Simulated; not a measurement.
# Bi2Te2S8, a composed functional: a self-consistent calculation at fixed positions

Program: an electronic-structure code (development build), plane waves with its own PAW datasets. The cell is a known structure type with other elements put in, at an estimated volume. It was generated, and needn't be a real material.

## Input

Lengths are in Å, energies in eV and positions fractional. Keys for the starting density, mixing and convergence are left out.

```yaml
crystal:
  lattice:
    - [0.0, 6.056208, 0.0]
    - [6.056208, 0.0, 0.0]
    - [3.028104, 3.028104, -6.974176]
  atoms:
    - { symbol: Bi, position: [0.5, 0.5, 0.0] }
    - { symbol: Bi, position: [0.25, 0.75, 0.5] }
    - { symbol: Te, position: [0.0, 0.0, 0.0] }
    - { symbol: Te, position: [0.75, 0.25, 0.5] }
    - { symbol: S, position: [0.229, 0.293, 0.84] }
    - { symbol: S, position: [0.043, 0.181, 0.34] }
    - { symbol: S, position: [0.931, 0.867, 0.84] }
    - { symbol: S, position: [0.617, 0.479, 0.34] }
    - { symbol: S, position: [0.521, 0.957, 0.66] }
    - { symbol: S, position: [0.707, 0.069, 0.16] }
    - { symbol: S, position: [0.819, 0.383, 0.66] }
    - { symbol: S, position: [0.133, 0.771, 0.16] }
kpoints:
  mp_grid: { grid: [3, 3, 3], shift: [0.0, 0.0, 0.0] }
magnetization:
  spin_polarized: false
scf:
  occupations: { method: fermi_dirac, width: 0.0117 }
  lower_state_search: "off"
hamiltonian:
  pseudopotentials: { kind: paw }
  xc: { exchange: r2scan, correlation: pbesol }
basis:
  ecutwfc: 500
```

## Result

- Free energy: -46106.2894 eV per cell, -3842.1908 eV per atom (its zero depends on the PAW datasets)
- Energy extrapolated to zero smearing: -46106.2866 eV per cell
- Valence electrons: 110
- k-points at the start of the run: 6
- Spin: not polarised

Electrons near each atom are the smooth valence density's integral over a sphere (radii in Å: Bi 1.40, Te 1.40, S 1.32). The spheres may overlap, only waves up to 11 Å⁻¹ are summed, and the values aren't ionic charges.

| Atom | Electrons |
|---|---|
| Bi 1 | 12.53 |
| Bi 2 | 12.53 |
| Te 3 | 16.30 |
| Te 4 | 16.30 |
| S 5 | 6.00 |
| S 6 | 6.00 |
| S 7 | 6.00 |
| S 8 | 6.00 |
| S 9 | 6.00 |
| S 10 | 6.00 |
| S 11 | 6.00 |
| S 12 | 6.00 |

Long-wave Fourier components of the smooth valence density, as its integral over the cell times exp(-iG·r), in electrons:

| h k l | d, Å | Re | Im |
|---|---|---|---|
| 0 1 0 | 5.555 | 6.47 | -6.47 |
| 0 1 1 | 5.555 | 6.47 | 6.47 |
| 1 0 0 | 5.555 | 6.47 | 6.47 |
| 1 0 1 | 5.555 | 6.47 | -6.47 |
| 0 1 2 | 3.688 | 4.27 | -4.27 |
| 0 1 -1 | 3.688 | 4.27 | 4.27 |
| 1 0 2 | 3.688 | 4.27 | 4.27 |
| 1 0 -1 | 3.688 | 4.27 | -4.27 |
| 1 1 0 | 3.649 | 41.9 | 0.00 |
| 1 1 2 | 3.649 | 41.9 | 0.00 |
| 1 -1 1 | 3.649 | 41.9 | 0.00 |
| 1 -1 -1 | 3.649 | 41.9 | 0.00 |
| 0 0 2 | 3.487 | 27.7 | 0.00 |
| 0 2 1 | 3.028 | 21.7 | 0.00 |

This state isn't known to be the ground state.
